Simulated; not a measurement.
# AuZn2Cu, a composed functional: a self-consistent calculation at fixed positions

Program: an electronic-structure code (development build), plane waves with its own PAW datasets. The cell is strained, with displaced atoms. It was generated, and needn't be a real material.

## Input

Lengths are in Å, energies in eV and positions fractional. Keys for the starting density, mixing and convergence are left out.

```yaml
crystal:
  lattice:
    - [0.019137, 3.114478, 3.069439]
    - [3.048828, 0.033554, 3.055022]
    - [3.080667, 3.1319, 0.001715]
  atoms:
    - { symbol: Au, position: [0.041433, 0.990531, 0.943025] }
    - { symbol: Zn, position: [0.279377, 0.19631, 0.262696] }
    - { symbol: Zn, position: [0.74378, 0.759012, 0.722673] }
    - { symbol: Cu, position: [0.545152, 0.483497, 0.494358], spin: 1.0 }
kpoints:
  mp_grid: { grid: [3, 3, 3], shift: [0, 0, 0] }
magnetization:
  spin_polarized: true
scf:
  occupations: { method: fermi_dirac }
hamiltonian:
  pseudopotentials: { kind: paw }
  xc: { preset: r2scan0, exx: 0.254 }
basis:
  ecutwfc: 500
```

## Result

The hybrid ran on the mesh above. Its free energy and density were then corrected to a 5×5×5 mesh, by adding the change that an r2SCAN run showed between the two meshes.

- Free energy: -26438.3891 eV per cell, -6609.5973 eV per atom (its zero depends on the PAW datasets)
- Valence electrons: 62
- k-points at the start of the run: 14
- Spin: collinear, with every site's spin moment under 0.01 μB

Electrons near each atom are the smooth valence density's integral over a sphere (radii in Å: Au 1.40, Zn 1.40, Cu 1.40). The spheres may overlap, only waves up to 11 Å⁻¹ are summed, and the values aren't ionic charges.

| Atom | Electrons |
|---|---|
| Au 1 | 18.05 |
| Zn 2 | 11.40 |
| Zn 3 | 11.41 |
| Cu 4 | 18.53 |

Long-wave Fourier components of the smooth valence density, as its integral over the cell times exp(-iG·r), in electrons:

| h k l | d, Å | Re | Im |
|---|---|---|---|
| 1 1 1 | 3.570 | -1.52 | 4.45 |
| 0 0 1 | 3.568 | -5.42 | 4.05 |
| 1 0 0 | 3.541 | -4.16 | 1.09 |
| 0 1 0 | 3.519 | 1.31 | -0.32 |
| 1 0 1 | 3.106 | 9.71 | -2.04 |
| 1 1 0 | 3.061 | 9.24 | -6.23 |
| 0 1 1 | 3.055 | 8.77 | 3.74 |
| 1 1 2 | 2.196 | 32.7 | 4.82 |
| 2 1 1 | 2.186 | 32.7 | -5.36 |
| 0 1 -1 | 2.175 | 32.8 | -0.30 |
| 1 0 -1 | 2.167 | 31.6 | -10.1 |
| 1 -1 0 | 2.160 | 31.4 | -9.82 |
| 1 2 1 | 2.158 | 32.9 | 4.59 |
| 2 1 2 | 1.878 | -7.35 | 5.48 |

This state isn't known to be the ground state.
